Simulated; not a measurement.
# Ag2I2, a composed functional: a self-consistent calculation at fixed positions

Program: an electronic-structure code (development build), plane waves with its own PAW datasets. The cell is a known structure type with other elements put in, at an estimated volume. It was generated, and needn't be a real material.

## Input

Lengths are in Å, energies in eV and positions fractional. Keys for the starting density, mixing and convergence are left out.

```yaml
crystal:
  lattice:
    - [2.14582, 3.716667, 0.0]
    - [-2.14582, 3.716667, 0.0]
    - [0.0, 0.0, 6.844669]
  atoms:
    - { symbol: Ag, position: [0.33333, 0.33334, 0.0] }
    - { symbol: Ag, position: [0.66666, 0.66667, 0.5] }
    - { symbol: I, position: [0.33333, 0.33334, 0.385] }
    - { symbol: I, position: [0.66666, 0.66667, 0.885] }
kpoints:
  mp_grid: { grid: [5, 5, 3], shift: [0.0, 0.0, 0.0] }
magnetization:
  spin_polarized: false
scf:
  occupations: { method: fermi_dirac }
  lower_state_search: "off"
hamiltonian:
  pseudopotentials: { kind: paw }
  xc:
    exchange: { pbe: { weight: 1.0, kappa: 0.7, mu: 0.1101 } }
    correlation: lda
basis:
  ecutwfc: 420
```

## Result

- Free energy: -30047.0145 eV per cell, -7511.7536 eV per atom (its zero depends on the PAW datasets)
- Energy extrapolated to zero smearing: -30047.0145 eV per cell
- Valence electrons: 72
- k-points at the start of the run: 10
- Spin: not polarised

Electrons near each atom are the smooth valence density's integral over a sphere (radii in Å: Ag 1.40, I 1.40). The spheres may overlap, only waves up to 11 Å⁻¹ are summed, and the values aren't ionic charges.

| Atom | Electrons |
|---|---|
| Ag 1 | 18.31 |
| Ag 2 | 18.31 |
| I 3 | 15.34 |
| I 4 | 15.34 |

Long-wave Fourier components of the smooth valence density, as its integral over the cell times exp(-iG·r), in electrons:

| h k l | d, Å | Re | Im |
|---|---|---|---|
| 0 1 0 | 3.717 | -26.3 | 0.00 |
| 1 0 0 | 3.717 | -26.3 | 0.00 |
| 1 1 0 | 3.717 | -26.3 | 0.00 |
| 0 0 2 | 3.422 | 30.4 | 22.3 |
| 0 1 1 | 3.266 | -12.4 | -9.11 |
| 0 1 -1 | 3.266 | 12.4 | -9.11 |
| 1 0 1 | 3.266 | -12.4 | -9.11 |
| 1 0 -1 | 3.266 | 12.4 | -9.11 |
| 1 1 1 | 3.266 | 12.4 | 9.11 |
| 1 1 -1 | 3.266 | -12.4 | 9.11 |
| 0 1 2 | 2.518 | -12.0 | -8.50 |
| 0 1 -2 | 2.518 | -12.0 | 8.50 |
| 1 0 2 | 2.518 | -12.0 | -8.50 |
| 1 0 -2 | 2.518 | -12.0 | 8.50 |

This state isn't known to be the ground state.
